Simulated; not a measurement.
# HoPt3, a composed functional: a self-consistent calculation at fixed positions

Program: an electronic-structure code (development build), plane waves with its own PAW datasets. The cell is strained, with displaced atoms. It was generated, and needn't be a real material.

## Input

Lengths are in Å, energies in eV and positions fractional. Keys for the starting density, mixing and convergence are left out.

```yaml
crystal:
  lattice:
    - [4.027271, 0.116851, -0.057212]
    - [0.116851, 3.911323, 0.004721]
    - [-0.057212, 0.004721, 3.963066]
  atoms:
    - { symbol: Ho, position: [0.992056, 0.990569, 0.994062] }
    - { symbol: Pt, position: [0.017176, 0.512983, 0.533387] }
    - { symbol: Pt, position: [0.487887, 0.99817, 0.468102] }
    - { symbol: Pt, position: [0.521513, 0.50407, 0.021072] }
kpoints:
  mp_grid: { grid: [5, 5, 5], shift: [0.5, 0.5, 0.5] }
magnetization:
  spin_polarized: false
scf:
  occupations: { method: gaussian, width: 0.0294 }
  lower_state_search: "off"
hamiltonian:
  pseudopotentials: { kind: paw }
  xc: { exchange: { rpbe: 0.25, b88: 0.75 }, correlation: pbe }
basis:
  ecutwfc: 420
```

## Result

- Free energy: -49015.4127 eV per cell, -12253.8532 eV per atom (its zero depends on the PAW datasets)
- Energy extrapolated to zero smearing: -49015.4049 eV per cell
- Valence electrons: 75
- k-points at the start of the run: 63
- Spin: not polarised

Electrons near each atom are the smooth valence density's integral over a sphere (radii in Å: Ho 1.40, Pt 1.40). The spheres may overlap, only waves up to 11 Å⁻¹ are summed, and the values aren't ionic charges.

| Atom | Electrons |
|---|---|
| Ho 1 | 19.49 |
| Pt 2 | 17.22 |
| Pt 3 | 17.22 |
| Pt 4 | 17.22 |

Long-wave Fourier components of the smooth valence density, as its integral over the cell times exp(-iG·r), in electrons:

| h k l | d, Å | Re | Im |
|---|---|---|---|
| 1 0 0 | 4.021 | 2.73 | 0.15 |
| 0 0 1 | 3.962 | 3.09 | -1.04 |
| 0 1 0 | 3.906 | 2.68 | 2.52 |
| 1 1 0 | 2.888 | 2.77 | 0.83 |
| 1 0 -1 | 2.864 | 2.73 | -2.16 |
| 0 1 1 | 2.787 | 2.63 | -2.21 |
| 1 0 1 | 2.782 | 3.19 | 9.72 |
| 0 1 -1 | 2.776 | 2.92 | 2.41 |
| 1 -1 0 | 2.723 | 2.72 | -1.59 |
| 1 1 -1 | 2.354 | 35.7 | -0.20 |
| 1 1 1 | 2.314 | 33.6 | -1.57 |
| 1 -1 -1 | 2.267 | 33.8 | 0.05 |
| 1 -1 1 | 2.221 | 32.4 | -1.31 |
| 2 0 0 | 2.010 | 28.1 | -1.20 |

This state isn't known to be the ground state.
